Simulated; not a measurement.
# O4Ba4H4Hg4, a composed functional: a self-consistent calculation at fixed positions

Program: an electronic-structure code (development build), plane waves with its own PAW datasets. The cell is a known structure type with other elements put in, then strained and with its atoms displaced. It was generated, and needn't be a real material.

## Input

Lengths are in Å, energies in eV and positions fractional. Keys for the starting density, mixing and convergence are left out.

```yaml
crystal:
  lattice:
    - [5.89822, 0.017594, -0.016241]
    - [0.020987, 6.841612, -0.00268]
    - [-0.022439, -0.003104, 8.125319]
  atoms:
    - { symbol: O, position: [0.51916, 0.10206, 0.109278] }
    - { symbol: O, position: [0.970044, 0.909628, 0.620853] }
    - { symbol: O, position: [0.038719, 0.402928, 0.879662] }
    - { symbol: O, position: [0.471432, 0.597104, 0.377044] }
    - { symbol: Ba, position: [0.414606, 0.104914, 0.624334] }
    - { symbol: Ba, position: [0.095596, 0.901503, 0.132964] }
    - { symbol: Ba, position: [0.916801, 0.382896, 0.379843] }
    - { symbol: Ba, position: [0.587593, 0.623023, 0.874004] }
    - { symbol: H, position: [0.36575, 0.002177, 0.132491] }
    - { symbol: H, position: [0.147194, 0.984118, 0.634827] }
    - { symbol: H, position: [0.861435, 0.494263, 0.870149] }
    - { symbol: H, position: [0.6328, 0.507663, 0.368812] }
    - { symbol: Hg, position: [0.241933, 0.510281, 0.625775] }
    - { symbol: Hg, position: [0.25848, 0.493852, 0.122895] }
    - { symbol: Hg, position: [0.745705, 0.996062, 0.397093] }
    - { symbol: Hg, position: [0.756499, 0.996072, 0.884615] }
kpoints:
  mp_grid: { grid: [3, 3, 3], shift: [0.0, 0.0, 0.0] }
magnetization:
  spin_polarized: false
scf:
  occupations: { method: fermi_dirac }
  lower_state_search: "off"
hamiltonian:
  pseudopotentials: { kind: paw }
  xc: { exchange: { rpw86: 0.33, pbe: 0.67 }, correlation: lda }
total_charge: -2
basis:
  ecutwfc: 420
```

## Result

- Free energy: -82208.3920 eV per cell, -5138.0245 eV per atom (its zero depends on the PAW datasets)
- Energy extrapolated to zero smearing: -82208.2545 eV per cell
- Valence electrons: 150
- k-points at the start of the run: 14
- Spin: not polarised

Electrons near each atom are the smooth valence density's integral over a sphere (radii in Å: O 0.95, Ba 1.40, H 0.66, Hg 1.40). The spheres may overlap, only waves up to 11 Å⁻¹ are summed, and the values aren't ionic charges.

| Atom | Electrons |
|---|---|
| O 1 | 5.61 |
| O 2 | 5.62 |
| O 3 | 5.58 |
| O 4 | 5.63 |
| Ba 5 | 7.69 |
| Ba 6 | 7.67 |
| Ba 7 | 7.65 |
| Ba 8 | 7.69 |
| H 9 | 0.88 |
| H 10 | 0.85 |
| H 11 | 0.79 |
| H 12 | 0.87 |
| Hg 13 | 18.81 |
| Hg 14 | 18.80 |
| Hg 15 | 18.86 |
| Hg 16 | 18.86 |

Long-wave Fourier components of the smooth valence density, as its integral over the cell times exp(-iG·r), in electrons:

| h k l | d, Å | Re | Im |
|---|---|---|---|
| 0 0 1 | 8.125 | -0.86 | 1.54 |
| 0 1 0 | 6.841 | 1.22 | 1.06 |
| 1 0 0 | 5.898 | -0.19 | -1.06 |
| 0 1 -1 | 5.235 | 0.77 | 0.52 |
| 0 1 1 | 5.231 | -2.61 | 2.40 |
| 1 0 -1 | 4.786 | 0.30 | -4.50 |
| 1 0 1 | 4.761 | -2.42 | 1.47 |
| 1 1 0 | 4.481 | -0.55 | 54.6 |
| 1 -1 0 | 4.454 | 0.96 | 56.3 |
| 0 0 2 | 4.063 | 7.45 | -0.55 |
| 1 1 -1 | 3.931 | -2.27 | 5.73 |
| 1 1 1 | 3.916 | -5.59 | -6.69 |
| 1 -1 -1 | 3.912 | 0.94 | -4.67 |
| 1 -1 1 | 3.900 | -2.36 | 3.13 |

This state isn't known to be the ground state.
